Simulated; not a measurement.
# ReO6YSr2, PBE: a self-consistent calculation at fixed positions

Program: an electronic-structure code (development build), plane waves with its own PAW datasets. The cell is strained, with displaced atoms. It was generated, and needn't be a real material.

## Input

Lengths are in Å, energies in eV and positions fractional. Keys for the starting density, mixing and convergence are left out.

```yaml
crystal:
  lattice:
    - [-0.070856, 4.171057, 4.083473]
    - [4.043443, 0.011549, 4.001068]
    - [4.128164, 4.173373, -0.073172]
  atoms:
    - { symbol: Re, position: [0.02232, 0.002276, 0.979723] }
    - { symbol: O, position: [0.752073, 0.247105, 0.243458] }
    - { symbol: O, position: [0.255628, 0.736835, 0.239231] }
    - { symbol: O, position: [0.247994, 0.745746, 0.756099] }
    - { symbol: O, position: [0.741186, 0.249893, 0.766948] }
    - { symbol: O, position: [0.242359, 0.266861, 0.745311] }
    - { symbol: O, position: [0.760033, 0.722534, 0.264031] }
    - { symbol: "Y", position: [0.503277, 0.492582, 0.499988] }
    - { symbol: Sr, position: [0.270718, 0.259479, 0.226667] }
    - { symbol: Sr, position: [0.738624, 0.753887, 0.746341] }
kpoints:
  mp_grid: { grid: [4, 4, 4], shift: [0.0, 0.5, 0.5] }
magnetization:
  spin_polarized: false
scf:
  occupations: { method: fermi_dirac, width: 0.0337 }
  lower_state_search: "off"
hamiltonian:
  pseudopotentials: { kind: paw }
  xc: pbe
basis:
  ecutwfc: 420
```

## Result

- Free energy: -25218.7221 eV per cell, -2521.8722 eV per atom (its zero depends on the PAW datasets)
- Energy extrapolated to zero smearing: -25218.7075 eV per cell
- Valence electrons: 82
- k-points at the start of the run: 32
- Spin: not polarised

Electrons near each atom are the smooth valence density's integral over a sphere (radii in Å: Re 1.40, O 0.95, Y 1.40, Sr 1.40). The spheres may overlap, only waves up to 11 Å⁻¹ are summed, and the values aren't ionic charges.

| Atom | Electrons |
|---|---|
| Re 1 | 13.81 |
| O 2 | 5.69 |
| O 3 | 5.69 |
| O 4 | 5.72 |
| O 5 | 5.69 |
| O 6 | 5.76 |
| O 7 | 5.69 |
| Y 8 | 9.94 |
| Sr 9 | 7.98 |
| Sr 10 | 7.97 |

Long-wave Fourier components of the smooth valence density, as its integral over the cell times exp(-iG·r), in electrons:

| h k l | d, Å | Re | Im |
|---|---|---|---|
| 0 0 1 | 4.821 | 4.96 | 1.40 |
| 1 0 0 | 4.818 | 2.17 | -1.29 |
| 1 1 1 | 4.707 | 5.06 | -0.42 |
| 0 1 0 | 4.689 | 1.13 | -0.56 |
| 1 0 1 | 4.166 | 15.6 | -1.28 |
| 0 1 1 | 4.119 | 15.5 | 1.00 |
| 1 1 0 | 4.077 | 15.5 | -0.02 |
| 1 0 -1 | 2.954 | 12.7 | -3.16 |
| 1 1 2 | 2.934 | 13.2 | 1.18 |
| 1 -1 0 | 2.924 | 12.9 | -1.10 |
| 2 1 1 | 2.917 | 12.8 | -1.49 |
| 0 1 -1 | 2.910 | 13.0 | -2.91 |
| 1 2 1 | 2.844 | 12.5 | -0.22 |
| 1 0 2 | 2.514 | 0.18 | 0.95 |

This state isn't known to be the ground state.
